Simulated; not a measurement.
# CuN, PBE +U: a self-consistent calculation at fixed positions

Program: an electronic-structure code (development build), plane waves with its own PAW datasets. The cell is a known structure type with other elements put in, at an estimated volume. It was generated, and needn't be a real material.

## Input

Lengths are in Å, energies in eV and positions fractional. Keys for the starting density, mixing and convergence are left out.

```yaml
crystal:
  lattice:
    - [0.0, 2.05123011, 2.05123011]
    - [2.05123011, 0.0, 2.05123011]
    - [2.05123011, 2.05123011, 0.0]
  atoms:
    - { symbol: Cu, position: [0.0, 0.0, 0.0], spin: 2.0 }
    - { symbol: "N", position: [0.5, 0.5, 0.5] }
kpoints:
  mp_grid: { grid: [7, 7, 7], shift: [0.0, 0.0, 0.0] }
magnetization:
  spin_polarized: true
scf:
  occupations: { method: fermi_dirac, width: 0.0136 }
hamiltonian:
  pseudopotentials: { kind: paw }
  xc: pbe
  hubbard:
    projectors: all-electron-ortho-atomic
    sites: [{ species: Cu, l: d, u_eff: 5.73 }]
basis:
  ecutwfc: 420
```

## Result

- Free energy: -7005.5592 eV per cell, -3502.7796 eV per atom (its zero depends on the PAW datasets)
- Energy extrapolated to zero smearing: -7005.5588 eV per cell
- Valence electrons: 24
- k-points at the start of the run: 20
- Spin: collinear
- Total spin moment of the cell: about 0.1 μB

Electrons near each atom are the smooth valence density's integral over a sphere (radii in Å: Cu 1.40, N 1.02). The spheres may overlap, only waves up to 11 Å⁻¹ are summed, and the values aren't ionic charges. The spin moments are the program's own, from other spheres that don't overlap.

| Atom | Electrons | Spin moment, μB |
|---|---|---|
| Cu 1 | 19.31 | 0.02 |
| N 2 | 4.80 | 0.07 |

Eigenvalues of the Hubbard occupation matrices (spin up; spin down):

- Cu 1 3d: 0.88 0.88 0.99 0.99 0.99; 0.87 0.87 0.99 0.99 0.99

Long-wave Fourier components of the smooth valence density, as its integral over the cell times exp(-iG·r), in electrons:

| h k l | d, Å | Re | Im |
|---|---|---|---|
| 0 0 1 | 2.369 | 10.2 | 0.00 |
| 0 1 0 | 2.369 | 10.2 | 0.00 |
| 1 0 0 | 2.369 | 10.2 | 0.00 |
| 1 1 1 | 2.369 | 10.2 | 0.00 |
| 0 1 1 | 2.051 | 13.7 | 0.00 |
| 1 0 1 | 2.051 | 13.7 | 0.00 |
| 1 1 0 | 2.051 | 13.7 | 0.00 |
| 0 1 -1 | 1.450 | 9.18 | 0.00 |
| 1 0 -1 | 1.450 | 9.18 | 0.00 |
| 1 1 2 | 1.450 | 9.18 | 0.00 |
| 1 2 1 | 1.450 | 9.18 | 0.00 |
| 1 -1 0 | 1.450 | 9.18 | 0.00 |
| 2 1 1 | 1.450 | 9.18 | 0.00 |
| 0 1 2 | 1.237 | 6.06 | 0.00 |

This state isn't known to be the ground state.
